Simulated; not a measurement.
# Sr6Ga2C6, PBE: a self-consistent calculation at fixed positions

Program: an electronic-structure code (development build), plane waves with its own PAW datasets. The cell is a known structure type with other elements put in, at an estimated volume. It was generated, and needn't be a real material.

## Input

Lengths are in Å, energies in eV and positions fractional. Keys for the starting density, mixing and convergence are left out.

```yaml
crystal:
  lattice:
    - [7.424472, 0.0, 0.0]
    - [-3.712236, 6.429785, 0.0]
    - [0.0, 0.0, 5.296202]
  atoms:
    - { symbol: Sr, position: [0.35678, 0.28378, 0.25] }
    - { symbol: Sr, position: [0.073, 0.35678, 0.75] }
    - { symbol: Sr, position: [0.71622, 0.073, 0.25] }
    - { symbol: Sr, position: [0.64322, 0.71622, 0.75] }
    - { symbol: Sr, position: [0.927, 0.64322, 0.25] }
    - { symbol: Sr, position: [0.28378, 0.927, 0.75] }
    - { symbol: Ga, position: [0.3333, 0.6667, 0.25] }
    - { symbol: Ga, position: [0.6666, 0.3333, 0.75] }
    - { symbol: C, position: [0.0922, 0.3988, 0.25] }
    - { symbol: C, position: [0.6934, 0.0922, 0.75] }
    - { symbol: C, position: [0.6012, 0.6934, 0.25] }
    - { symbol: C, position: [0.9078, 0.6012, 0.75] }
    - { symbol: C, position: [0.3066, 0.9078, 0.25] }
    - { symbol: C, position: [0.3988, 0.3066, 0.75] }
kpoints:
  mp_grid: { grid: [3, 3, 4], shift: [0.0, 0.0, 0.0] }
magnetization:
  spin_polarized: false
scf:
  occupations: { method: fermi_dirac }
  lower_state_search: "off"
hamiltonian:
  pseudopotentials: { kind: paw }
  xc: pbe
basis:
  ecutwfc: 420
```

## Result

- Free energy: -30325.5314 eV per cell, -2166.1094 eV per atom (its zero depends on the PAW datasets)
- Energy extrapolated to zero smearing: -30325.3089 eV per cell
- Valence electrons: 110
- k-points at the start of the run: 15
- Spin: not polarised

Electrons near each atom are the smooth valence density's integral over a sphere (radii in Å: Sr 1.40, Ga 1.40, C 1.06). The spheres may overlap, only waves up to 11 Å⁻¹ are summed, and the values aren't ionic charges.

| Atom | Electrons |
|---|---|
| Sr 1 | 8.26 |
| Sr 2 | 8.26 |
| Sr 3 | 8.26 |
| Sr 4 | 8.26 |
| Sr 5 | 8.26 |
| Sr 6 | 8.26 |
| Ga 7 | 13.12 |
| Ga 8 | 13.12 |
| C 9 | 3.65 |
| C 10 | 3.65 |
| C 11 | 3.65 |
| C 12 | 3.65 |
| C 13 | 3.65 |
| C 14 | 3.65 |

Long-wave Fourier components of the smooth valence density, as its integral over the cell times exp(-iG·r), in electrons:

| h k l | d, Å | Re | Im |
|---|---|---|---|
| 0 1 0 | 6.430 | -13.1 | 0.00 |
| 1 0 0 | 6.430 | -13.1 | 0.00 |
| 1 -1 0 | 6.430 | -13.1 | 0.00 |
| 0 1 1 | 4.088 | 15.8 | 0.00 |
| 0 1 -1 | 4.088 | -15.8 | 0.00 |
| 1 0 1 | 4.088 | -15.8 | -0.01 |
| 1 0 -1 | 4.088 | 15.8 | 0.01 |
| 1 -1 1 | 4.088 | 15.8 | 0.01 |
| 1 -1 -1 | 4.088 | -15.8 | -0.01 |
| 1 1 0 | 3.712 | -1.74 | 0.01 |
| 1 -2 0 | 3.712 | -1.74 | 0.01 |
| 2 -1 0 | 3.712 | -1.74 | 0.01 |
| 0 2 0 | 3.215 | -15.1 | 0.00 |
| 2 0 0 | 3.215 | -15.1 | -0.01 |

This state isn't known to be the ground state.
